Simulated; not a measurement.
# As2Ti6, PBE: a self-consistent calculation at fixed positions

Program: an electronic-structure code (development build), plane waves with its own PAW datasets. The cell is a known structure type with other elements put in, at an estimated volume. It was generated, and needn't be a real material.

## Input

Lengths are in Å, energies in eV and positions fractional. Keys for the starting density, mixing and convergence are left out.

```yaml
crystal:
  lattice:
    - [5.05007613, 0.0, 0.0]
    - [0.0, 5.05007613, 0.0]
    - [0.0, 0.0, 5.05007613]
  atoms:
    - { symbol: As, position: [0.0, 0.0, 0.0] }
    - { symbol: As, position: [0.5, 0.5, 0.5] }
    - { symbol: Ti, position: [0.0, 0.5, 0.25] }
    - { symbol: Ti, position: [0.0, 0.5, 0.75] }
    - { symbol: Ti, position: [0.25, 0.0, 0.5] }
    - { symbol: Ti, position: [0.75, 0.0, 0.5] }
    - { symbol: Ti, position: [0.5, 0.75, 0.0] }
    - { symbol: Ti, position: [0.5, 0.25, 0.0] }
kpoints:
  mp_grid: { grid: [4, 4, 4], shift: [0.0, 0.0, 0.0] }
magnetization:
  spin_polarized: false
scf:
  occupations: { method: fermi_dirac }
  lower_state_search: "off"
hamiltonian:
  pseudopotentials: { kind: paw }
  xc: pbe
basis:
  ecutwfc: 420
```

## Result

- Free energy: -24714.4450 eV per cell, -3089.3056 eV per atom (its zero depends on the PAW datasets)
- Energy extrapolated to zero smearing: -24714.2431 eV per cell
- Valence electrons: 102
- k-points at the start of the run: 10
- Spin: not polarised

Electrons near each atom are the smooth valence density's integral over a sphere (radii in Å: As 1.40, Ti 1.40). The spheres may overlap, only waves up to 11 Å⁻¹ are summed, and the values aren't ionic charges.

| Atom | Electrons |
|---|---|
| As 1 | 14.30 |
| As 2 | 14.30 |
| Ti 3 | 11.05 |
| Ti 4 | 11.05 |
| Ti 5 | 11.05 |
| Ti 6 | 11.05 |
| Ti 7 | 11.05 |
| Ti 8 | 11.05 |

Long-wave Fourier components of the smooth valence density, as its integral over the cell times exp(-iG·r), in electrons:

| h k l | d, Å | Re | Im |
|---|---|---|---|
| 0 1 1 | 3.571 | 5.55 | 0.00 |
| 0 1 -1 | 3.571 | 5.55 | 0.00 |
| 1 0 1 | 3.571 | 5.55 | 0.00 |
| 1 0 -1 | 3.571 | 5.55 | 0.00 |
| 1 1 0 | 3.571 | 5.55 | 0.00 |
| 1 -1 0 | 3.571 | 5.55 | 0.00 |
| 0 0 2 | 2.525 | 30.5 | 0.00 |
| 0 2 0 | 2.525 | 30.5 | 0.00 |
| 2 0 0 | 2.525 | 30.5 | 0.00 |
| 0 1 2 | 2.259 | 22.2 | 0.00 |
| 0 1 -2 | 2.259 | 22.2 | 0.00 |
| 0 2 1 | 2.259 | -22.2 | 0.00 |
| 0 2 -1 | 2.259 | -22.2 | 0.00 |
| 1 0 2 | 2.259 | -22.2 | 0.00 |

This state isn't known to be the ground state.
